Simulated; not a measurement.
# Os2V6, LDA with spin-orbit coupling: a self-consistent calculation at fixed positions

Program: an electronic-structure code (development build), plane waves with its own PAW datasets. The cell is a known structure type with other elements put in, at an estimated volume. It was generated, and needn't be a real material.

## Input

Lengths are in Å, energies in eV and positions fractional. Keys for the starting density, mixing and convergence are left out.

```yaml
crystal:
  lattice:
    - [4.80988747, 0.0, 0.0]
    - [0.0, 4.80988747, 0.0]
    - [0.0, 0.0, 4.80988747]
  atoms:
    - { symbol: Os, position: [0.0, 0.0, 0.0], spin: 2, spin_axis: [0.0, 0.0, 1.0] }
    - { symbol: Os, position: [0.5, 0.5, 0.5], spin: 2, spin_axis: [0.0, 0.0, 1.0] }
    - { symbol: V, position: [0.25, 0.0, 0.5], spin: 2, spin_axis: [0.0, 0.0, 1.0] }
    - { symbol: V, position: [0.5, 0.75, 0.0], spin: 2, spin_axis: [0.0, 0.0, 1.0] }
    - { symbol: V, position: [0.75, 0.0, 0.5], spin: 2, spin_axis: [0.0, 0.0, 1.0] }
    - { symbol: V, position: [0.5, 0.25, 0.0], spin: 2, spin_axis: [0.0, 0.0, 1.0] }
    - { symbol: V, position: [0.0, 0.5, 0.75], spin: 2, spin_axis: [0.0, 0.0, 1.0] }
    - { symbol: V, position: [0.0, 0.5, 0.25], spin: 2, spin_axis: [0.0, 0.0, 1.0] }
kpoints:
  mp_grid: { grid: [4, 4, 4], shift: [0.5, 0.5, 0.5] }
magnetization:
  noncollinear: true
  spin_orbit: true
scf:
  occupations: { method: fermi_dirac }
hamiltonian:
  pseudopotentials: { kind: paw_fr }
  xc: lda
basis:
  ecutwfc: 420
```

## Result

- Free energy: -39458.7063 eV per cell, -4932.3383 eV per atom (its zero depends on the PAW datasets)
- Energy extrapolated to zero smearing: -39458.5849 eV per cell
- Valence electrons: 110
- k-points at the start of the run: 6
- Spin: spinor wavefunctions, with every site's spin moment under 0.01 μB

Electrons near each atom are the smooth valence density's integral over a sphere (radii in Å: Os 1.40, V 1.40). The spheres may overlap, only waves up to 11 Å⁻¹ are summed, and the values aren't ionic charges.

| Atom | Electrons |
|---|---|
| Os 1 | 15.04 |
| Os 2 | 15.04 |
| V 3 | 12.54 |
| V 4 | 12.54 |
| V 5 | 12.54 |
| V 6 | 12.54 |
| V 7 | 12.54 |
| V 8 | 12.54 |

Long-wave Fourier components of the smooth valence density, as its integral over the cell times exp(-iG·r), in electrons:

| h k l | d, Å | Re | Im |
|---|---|---|---|
| 0 1 1 | 3.401 | 2.20 | 0.00 |
| 0 1 -1 | 3.401 | 2.20 | 0.00 |
| 1 0 1 | 3.401 | 2.20 | 0.00 |
| 1 0 -1 | 3.401 | 2.20 | 0.00 |
| 1 1 0 | 3.401 | 2.20 | 0.00 |
| 1 -1 0 | 3.401 | 2.20 | 0.00 |
| 0 0 2 | 2.405 | 27.7 | 0.00 |
| 0 2 0 | 2.405 | 27.7 | 0.00 |
| 2 0 0 | 2.405 | 27.7 | 0.00 |
| 0 1 2 | 2.151 | 24.6 | 0.00 |
| 0 1 -2 | 2.151 | 24.6 | 0.00 |
| 0 2 1 | 2.151 | -24.6 | 0.00 |
| 0 2 -1 | 2.151 | -24.6 | 0.00 |
| 1 0 2 | 2.151 | -24.6 | 0.00 |

This state isn't known to be the ground state.
